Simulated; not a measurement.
# CdReNa2S4, LDA with spin-orbit coupling: a self-consistent calculation at fixed positions

Program: an electronic-structure code (development build), plane waves with its own PAW datasets. The cell is a known structure type with other elements put in, at an estimated volume. It was generated, and needn't be a real material.

## Input

Lengths are in Å, energies in eV and positions fractional. Keys for the starting density, mixing and convergence are left out.

```yaml
crystal:
  lattice:
    - [4.538858, 4.606828, 0.0]
    - [4.538858, -4.606828, 0.0]
    - [4.545802, 0.0, -4.572863]
  atoms:
    - { symbol: Cd, position: [0.0054, 0.9946, 0.5] }
    - { symbol: Re, position: [0.25505, 0.74495, 0.0], spin: 2, spin_axis: [0.70501, 0.0, -0.7092] }
    - { symbol: Na, position: [0.7966, 0.2034, 0.0] }
    - { symbol: Na, position: [0.5373, 0.4627, 0.5] }
    - { symbol: S, position: [0.6156, 0.8502, 0.9741] }
    - { symbol: S, position: [0.1498, 0.3844, 0.0259] }
    - { symbol: S, position: [0.3335, 0.0803, 0.5618] }
    - { symbol: S, position: [0.9197, 0.6665, 0.4382] }
kpoints:
  mp_grid: { grid: [4, 4, 4], shift: [0.5, 0.5, 0.5] }
magnetization:
  noncollinear: true
  spin_orbit: true
scf:
  occupations: { method: fermi_dirac, width: 0.0354 }
hamiltonian:
  pseudopotentials: { kind: paw_fr }
  xc: lda
basis:
  ecutwfc: 420
```

## Result

- Free energy: -25168.7550 eV per cell, -3146.0944 eV per atom (its zero depends on the PAW datasets)
- Energy extrapolated to zero smearing: -25168.7446 eV per cell
- Valence electrons: 77
- k-points at the start of the run: 40
- Spin: spinor wavefunctions
- Total spin moment of the cell: about (0.2, 0.0, 0.7) μB

Electrons near each atom are the smooth valence density's integral over a sphere (radii in Å: Cd 1.40, Re 1.40, Na 1.40, S 1.32). The spheres may overlap, only waves up to 11 Å⁻¹ are summed, and the values aren't ionic charges. The spin moments are the program's own, under a smooth weight round each atom that overlaps its neighbours', so an atom can show some of a neighbour's spin and they needn't add up to the total.

| Atom | Electrons | Spin moment (x, y, z), μB |
|---|---|---|
| Cd 1 | 18.94 | 0.00, 0.00, 0.01 |
| Re 2 | 13.66 | 0.12, 0.00, 0.34 |
| Na 3 | 8.27 | 0.00, 0.00, 0.01 |
| Na 4 | 8.40 | 0.00, 0.00, 0.01 |
| S 5 | 5.38 | 0.01, 0.00, 0.04 |
| S 6 | 5.38 | 0.01, 0.00, 0.04 |
| S 7 | 5.38 | 0.01, 0.01, 0.04 |
| S 8 | 5.38 | 0.01, -0.01, 0.04 |

Long-wave Fourier components of the smooth valence density, as its integral over the cell times exp(-iG·r), in electrons:

| h k l | d, Å | Re | Im |
|---|---|---|---|
| 0 1 1 | 5.283 | -8.74 | 8.19 |
| 1 0 1 | 5.283 | -8.74 | -8.19 |
| 0 1 0 | 5.277 | 12.4 | 5.71 |
| 1 0 0 | 5.277 | 12.4 | -5.71 |
| 1 -1 0 | 4.607 | 6.32 | 0.32 |
| 0 0 1 | 4.573 | -4.77 | 0.00 |
| 1 1 1 | 4.539 | -4.81 | 0.00 |
| 1 -1 1 | 3.245 | -34.0 | 19.8 |
| 1 -1 -1 | 3.245 | -34.0 | 19.8 |
| 0 2 1 | 3.233 | -35.2 | 2.98 |
| 2 0 1 | 3.233 | -35.2 | -2.98 |
| 1 1 2 | 3.224 | 25.7 | 0.00 |
| 1 1 0 | 3.219 | 25.6 | 0.00 |
| 1 -2 -1 | 2.773 | -11.6 | -0.92 |

This state isn't known to be the ground state.
